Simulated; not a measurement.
# La4Cd4Al2, PBE: a self-consistent calculation at fixed positions

Program: an electronic-structure code (development build), plane waves with its own PAW datasets. The cell is a known structure type with other elements put in, then strained and with its atoms displaced. It was generated, and needn't be a real material.

## Input

Lengths are in Å, energies in eV and positions fractional. Keys for the starting density, mixing and convergence are left out.

```yaml
crystal:
  lattice:
    - [-5.633811, 0.096389, 3.31094]
    - [5.567517, -0.043029, 3.196701]
    - [-0.137447, 8.373751, 3.322609]
  atoms:
    - { symbol: La, position: [0.288765, 0.627756, 0.107111] }
    - { symbol: La, position: [0.733798, 0.401088, 0.913026] }
    - { symbol: La, position: [0.412959, 0.595296, 0.585396] }
    - { symbol: La, position: [0.162236, 0.978126, 0.400123] }
    - { symbol: Cd, position: [0.754053, 0.078543, 0.232535] }
    - { symbol: Cd, position: [0.336576, 0.986395, 0.75201] }
    - { symbol: Cd, position: [0.828293, 0.026682, 0.750135] }
    - { symbol: Cd, position: [0.755673, 0.570682, 0.252] }
    - { symbol: Al, position: [0.025153, 0.016958, 0.985249] }
    - { symbol: Al, position: [0.70885, 0.232795, 0.515806] }
kpoints:
  mp_grid: { grid: [4, 4, 2], shift: [0.0, 0.5, 0.0] }
magnetization:
  spin_polarized: false
scf:
  occupations: { method: gaussian, width: 0.0531 }
  lower_state_search: "off"
hamiltonian:
  pseudopotentials: { kind: paw }
  xc: pbe
basis:
  ecutwfc: 420
```

## Result

- Free energy: -59094.8402 eV per cell, -5909.4840 eV per atom (its zero depends on the PAW datasets)
- Energy extrapolated to zero smearing: -59094.8317 eV per cell
- Valence electrons: 130
- k-points at the start of the run: 16
- Spin: not polarised

Electrons near each atom are the smooth valence density's integral over a sphere (radii in Å: La 1.40, Cd 1.40, Al 1.40). The spheres may overlap, only waves up to 11 Å⁻¹ are summed, and the values aren't ionic charges.

| Atom | Electrons |
|---|---|
| La 1 | 8.13 |
| La 2 | 8.13 |
| La 3 | 8.13 |
| La 4 | 8.12 |
| Cd 5 | 18.83 |
| Cd 6 | 18.92 |
| Cd 7 | 18.82 |
| Cd 8 | 18.84 |
| Al 9 | 1.91 |
| Al 10 | 2.02 |

Long-wave Fourier components of the smooth valence density, as its integral over the cell times exp(-iG·r), in electrons:

| h k l | d, Å | Re | Im |
|---|---|---|---|
| 0 0 1 | 8.344 | 1.78 | -1.10 |
| 1 -1 0 | 5.598 | -7.41 | 1.43 |
| 1 0 1 | 5.417 | 26.4 | 2.17 |
| 1 0 0 | 5.330 | -3.51 | 26.5 |
| 0 1 1 | 5.292 | -1.34 | 24.2 |
| 0 1 0 | 5.287 | 25.9 | 2.16 |
| 1 -1 1 | 4.703 | -11.3 | -2.37 |
| 1 -1 -1 | 4.597 | -5.27 | 4.33 |
| 0 0 2 | 4.172 | -52.3 | -2.79 |
| 1 0 2 | 4.026 | -6.50 | -24.0 |
| 0 1 2 | 3.941 | -25.5 | 8.31 |
| 0 1 -1 | 3.936 | -8.67 | -28.8 |
| 1 0 -1 | 3.921 | -21.3 | 12.4 |
| 1 -1 2 | 3.386 | 23.3 | 0.35 |

This state isn't known to be the ground state.
